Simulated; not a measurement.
# In2LuZn2, a composed functional: a self-consistent calculation at fixed positions

Program: an electronic-structure code (development build), plane waves with its own PAW datasets. The cell is a known structure type with other elements put in, then strained and with its atoms displaced. It was generated, and needn't be a real material.

## Input

Lengths are in Å, energies in eV and positions fractional. Keys for the starting density, mixing and convergence are left out.

```yaml
crystal:
  lattice:
    - [0.00615, 4.516151, -0.005271]
    - [4.485213, 0.00615, 0.001466]
    - [2.243792, 2.267943, -5.783195]
  atoms:
    - { symbol: In, position: [0.399587, 0.355115, 0.186612] }
    - { symbol: In, position: [0.622777, 0.6261, 0.780483] }
    - { symbol: Lu, position: [0.110601, 0.018602, 0.952062] }
    - { symbol: Zn, position: [0.739889, 0.271627, 0.504887] }
    - { symbol: Zn, position: [0.199107, 0.706534, 0.505135] }
kpoints:
  mp_grid: { grid: [4, 4, 3], shift: [0.0, 0.5, 0.5] }
magnetization:
  spin_polarized: false
scf:
  occupations: { method: cold, width: 0.1092 }
  lower_state_search: "off"
hamiltonian:
  pseudopotentials: { kind: paw }
  xc: { exchange: { slater: 0.6, pbe: 0.4 }, correlation: pbe }
basis:
  ecutwfc: 420
```

## Result

- Free energy: -32009.1896 eV per cell, -6401.8379 eV per atom (its zero depends on the PAW datasets)
- Energy extrapolated to zero smearing: -32009.1895 eV per cell
- Valence electrons: 75
- k-points at the start of the run: 24
- Spin: not polarised

Electrons near each atom are the smooth valence density's integral over a sphere (radii in Å: In 1.40, Lu 1.40, Zn 1.40). The spheres may overlap, only waves up to 11 Å⁻¹ are summed, and the values aren't ionic charges.

| Atom | Electrons |
|---|---|
| In 1 | 11.65 |
| In 2 | 11.82 |
| Lu 3 | 22.69 |
| Zn 4 | 11.10 |
| Zn 5 | 11.12 |

Long-wave Fourier components of the smooth valence density, as its integral over the cell times exp(-iG·r), in electrons:

| h k l | d, Å | Re | Im |
|---|---|---|---|
| 0 0 1 | 5.781 | 5.93 | 7.88 |
| 1 0 1 | 4.210 | -0.12 | -8.68 |
| 1 0 0 | 4.203 | 3.18 | -11.4 |
| 0 1 0 | 4.183 | 3.28 | -3.36 |
| 0 1 1 | 4.181 | 6.35 | 0.98 |
| 1 1 1 | 3.187 | 14.5 | -11.0 |
| 1 -1 0 | 3.178 | 13.0 | -13.8 |
| 1 0 2 | 2.935 | 22.9 | -0.78 |
| 1 0 -1 | 2.928 | 12.7 | -15.7 |
| 0 1 -1 | 2.924 | 26.5 | -6.84 |
| 0 1 2 | 2.922 | 13.3 | 8.33 |
| 0 0 2 | 2.891 | 18.3 | 5.97 |
| 1 1 2 | 2.792 | 38.4 | 1.08 |
| 1 1 0 | 2.789 | 26.1 | -7.96 |

This state isn't known to be the ground state.
